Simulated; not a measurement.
# Tl4Mg4, revPBE: a self-consistent calculation at fixed positions

Program: an electronic-structure code (development build), plane waves with its own PAW datasets. The cell is a crystal's, with a point defect. It was generated, and needn't be a real material.

## Input

Lengths are in Å, energies in eV and positions fractional. Keys for the starting density, mixing and convergence are left out.

```yaml
crystal:
  lattice:
    - [7.302208, 0.080162, 0.035605]
    - [0.080162, 7.095408, -0.011643]
    - [0.017802, -0.005821, 3.640373]
  atoms:
    - { symbol: Tl, position: [0.24656, 0.239862, 0.564072] }
    - { symbol: Mg, position: [0.23018, 0.755891, 0.423548] }
    - { symbol: Tl, position: [0.761095, 0.233442, 0.475521] }
    - { symbol: Tl, position: [0.763347, 0.716227, 0.475419] }
    - { symbol: Tl, position: [0.000499, 0.003855, 0.056025] }
    - { symbol: Mg, position: [0.989343, 0.524975, 0.990215] }
    - { symbol: Mg, position: [0.470515, 0.991413, 0.029803] }
    - { symbol: Mg, position: [0.528165, 0.508688, 0.985503] }
kpoints:
  mp_grid: { grid: [3, 3, 5], shift: [0.5, 0.5, 0.5] }
magnetization:
  spin_polarized: false
scf:
  occupations: { method: fermi_dirac, width: 0.0429 }
  lower_state_search: "off"
hamiltonian:
  pseudopotentials: { kind: paw }
  xc: revpbe
basis:
  ecutwfc: 420
```

## Result

- Free energy: -53521.0630 eV per cell, -6690.1329 eV per atom (its zero depends on the PAW datasets)
- Energy extrapolated to zero smearing: -53521.0541 eV per cell
- Valence electrons: 92
- k-points at the start of the run: 23
- Spin: not polarised

Electrons near each atom are the smooth valence density's integral over a sphere (radii in Å: Tl 1.40, Mg 1.40). The spheres may overlap, only waves up to 11 Å⁻¹ are summed, and the values aren't ionic charges.

| Atom | Electrons |
|---|---|
| Tl 1 | 11.35 |
| Mg 2 | 8.90 |
| Tl 3 | 11.38 |
| Tl 4 | 11.42 |
| Tl 5 | 11.43 |
| Mg 6 | 8.92 |
| Mg 7 | 8.82 |
| Mg 8 | 8.83 |

Long-wave Fourier components of the smooth valence density, as its integral over the cell times exp(-iG·r), in electrons:

| h k l | d, Å | Re | Im |
|---|---|---|---|
| 1 0 0 | 7.301 | 5.73 | 2.81 |
| 0 1 0 | 7.094 | 2.21 | -0.27 |
| 1 1 0 | 5.145 | 0.12 | -4.58 |
| 1 -1 0 | 5.032 | 3.26 | -6.86 |
| 2 0 0 | 3.650 | -2.01 | 1.41 |
| 0 0 1 | 3.640 | -0.26 | -5.97 |
| 0 2 0 | 3.547 | -0.65 | -8.27 |
| 2 1 0 | 3.276 | 1.54 | 6.29 |
| 1 0 1 | 3.271 | -0.48 | -3.08 |
| 1 0 -1 | 3.245 | -3.42 | 0.94 |
| 0 1 -1 | 3.243 | -6.38 | 7.19 |
| 0 1 1 | 3.234 | 6.04 | -2.53 |
| 1 2 0 | 3.219 | 2.64 | -1.99 |
| 2 -1 0 | 3.217 | -0.78 | 1.67 |

This state isn't known to be the ground state.
